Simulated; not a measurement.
# Ge4Zr4Lu4, a composed functional: a self-consistent calculation at fixed positions

Program: an electronic-structure code (development build), plane waves with its own PAW datasets. The cell is a known structure type with other elements put in, at an estimated volume. It was generated, and needn't be a real material.

## Input

Lengths are in Å, energies in eV and positions fractional. Keys for the starting density, mixing and convergence are left out.

```yaml
crystal:
  lattice:
    - [6.924589, 0.0, 0.0]
    - [0.0, 4.334036, 0.0]
    - [0.0, 0.0, 7.702783]
  atoms:
    - { symbol: Ge, position: [0.788, 0.25, 0.607] }
    - { symbol: Ge, position: [0.712, 0.75, 0.107] }
    - { symbol: Ge, position: [0.288, 0.25, 0.893] }
    - { symbol: Ge, position: [0.212, 0.75, 0.393] }
    - { symbol: Zr, position: [0.155, 0.25, 0.561] }
    - { symbol: Zr, position: [0.345, 0.75, 0.061] }
    - { symbol: Zr, position: [0.655, 0.25, 0.939] }
    - { symbol: Zr, position: [0.845, 0.75, 0.439] }
    - { symbol: Lu, position: [0.506, 0.25, 0.301] }
    - { symbol: Lu, position: [0.994, 0.75, 0.801] }
    - { symbol: Lu, position: [0.006, 0.25, 0.199] }
    - { symbol: Lu, position: [0.494, 0.75, 0.699] }
kpoints:
  mp_grid: { grid: [3, 4, 3], shift: [0.0, 0.0, 0.0] }
magnetization:
  spin_polarized: false
scf:
  occupations: { method: fermi_dirac }
  lower_state_search: "off"
hamiltonian:
  pseudopotentials: { kind: paw }
  xc: { exchange: r2scan, correlation: pbe }
basis:
  ecutwfc: 500
```

## Result

- Free energy: -92957.0117 eV per cell, -7746.4176 eV per atom (its zero depends on the PAW datasets)
- Energy extrapolated to zero smearing: -92956.8536 eV per cell
- Valence electrons: 204
- k-points at the start of the run: 12
- Spin: not polarised

Electrons near each atom are the smooth valence density's integral over a sphere (radii in Å: Ge 1.40, Zr 1.40, Lu 1.40). The spheres may overlap, only waves up to 11 Å⁻¹ are summed, and the values aren't ionic charges.

| Atom | Electrons |
|---|---|
| Ge 1 | 13.53 |
| Ge 2 | 13.53 |
| Ge 3 | 13.53 |
| Ge 4 | 13.53 |
| Zr 5 | 10.46 |
| Zr 6 | 10.46 |
| Zr 7 | 10.46 |
| Zr 8 | 10.46 |
| Lu 9 | 23.01 |
| Lu 10 | 23.01 |
| Lu 11 | 23.01 |
| Lu 12 | 23.01 |

Long-wave Fourier components of the smooth valence density, as its integral over the cell times exp(-iG·r), in electrons:

| h k l | d, Å | Re | Im |
|---|---|---|---|
| 1 0 1 | 5.150 | -1.23 | 0.00 |
| 1 0 -1 | 5.150 | -1.23 | 0.00 |
| 0 0 2 | 3.851 | -30.3 | 0.00 |
| 0 1 1 | 3.777 | -34.8 | 0.00 |
| 0 1 -1 | 3.777 | 34.8 | 0.00 |
| 2 0 0 | 3.462 | 26.7 | 0.00 |
| 1 0 2 | 3.366 | 22.4 | 0.00 |
| 1 0 -2 | 3.366 | -22.4 | 0.00 |
| 1 1 1 | 3.316 | -11.8 | 0.00 |
| 1 1 -1 | 3.316 | -11.8 | 0.00 |
| 1 -1 1 | 3.316 | 11.8 | 0.00 |
| 1 -1 -1 | 3.316 | 11.8 | 0.00 |
| 2 0 1 | 3.158 | -7.82 | 0.00 |
| 2 0 -1 | 3.158 | 7.82 | 0.00 |

This state isn't known to be the ground state.
